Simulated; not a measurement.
# Pd3EuSi, PBEsol: a self-consistent calculation at fixed positions

Program: an electronic-structure code (development build), plane waves with its own PAW datasets. The cell is a known structure type with other elements put in, then strained and with its atoms displaced. It was generated, and needn't be a real material.

## Input

Lengths are in Å, energies in eV and positions fractional. Keys for the starting density, mixing and convergence are left out.

```yaml
crystal:
  lattice:
    - [4.421439, -0.016872, 0.001773]
    - [-0.016872, 4.411463, -0.009433]
    - [0.001773, -0.009433, 4.382023]
  atoms:
    - { symbol: Pd, position: [0.950647, 0.474177, 0.53845] }
    - { symbol: Pd, position: [0.493477, 0.991359, 0.506611] }
    - { symbol: Pd, position: [0.512679, 0.470212, 0.014437] }
    - { symbol: Eu, position: [0.010545, 0.023821, 0.016125] }
    - { symbol: Si, position: [0.50904, 0.487766, 0.51691] }
kpoints:
  mp_grid: { grid: [4, 4, 4], shift: [0.5, 0.5, 0.0] }
magnetization:
  spin_polarized: false
scf:
  occupations: { method: fermi_dirac }
  lower_state_search: "off"
hamiltonian:
  pseudopotentials: { kind: paw }
  xc: pbesol
basis:
  ecutwfc: 420
```

## Result

- Free energy: -30000.8682 eV per cell, -6000.1736 eV per atom (its zero depends on the PAW datasets)
- Energy extrapolated to zero smearing: -30000.3926 eV per cell
- Valence electrons: 75
- k-points at the start of the run: 32
- Spin: not polarised

Electrons near each atom are the smooth valence density's integral over a sphere (radii in Å: Pd 1.40, Eu 1.40, Si 1.40). The spheres may overlap, only waves up to 11 Å⁻¹ are summed, and the values aren't ionic charges.

| Atom | Electrons |
|---|---|
| Pd 1 | 17.73 |
| Pd 2 | 17.62 |
| Pd 3 | 17.66 |
| Eu 4 | 14.75 |
| Si 5 | 5.49 |

Long-wave Fourier components of the smooth valence density, as its integral over the cell times exp(-iG·r), in electrons:

| h k l | d, Å | Re | Im |
|---|---|---|---|
| 1 0 0 | 4.421 | -4.91 | 4.34 |
| 0 1 0 | 4.411 | -3.93 | -6.35 |
| 0 0 1 | 4.382 | -3.89 | 1.73 |
| 1 -1 0 | 3.135 | -1.21 | -4.18 |
| 0 1 -1 | 3.115 | -1.36 | 0.00 |
| 1 0 1 | 3.114 | -0.84 | -0.69 |
| 1 0 -1 | 3.111 | 0.87 | -5.08 |
| 1 1 0 | 3.111 | 0.21 | -7.48 |
| 0 1 1 | 3.102 | -1.18 | -4.76 |
| 1 -1 1 | 2.554 | 37.0 | -4.92 |
| 1 -1 -1 | 2.545 | 36.5 | 3.91 |
| 1 1 -1 | 2.540 | 34.6 | 8.91 |
| 1 1 1 | 2.534 | 36.7 | 0.58 |
| 2 0 0 | 2.211 | 30.7 | 3.36 |

This state isn't known to be the ground state.
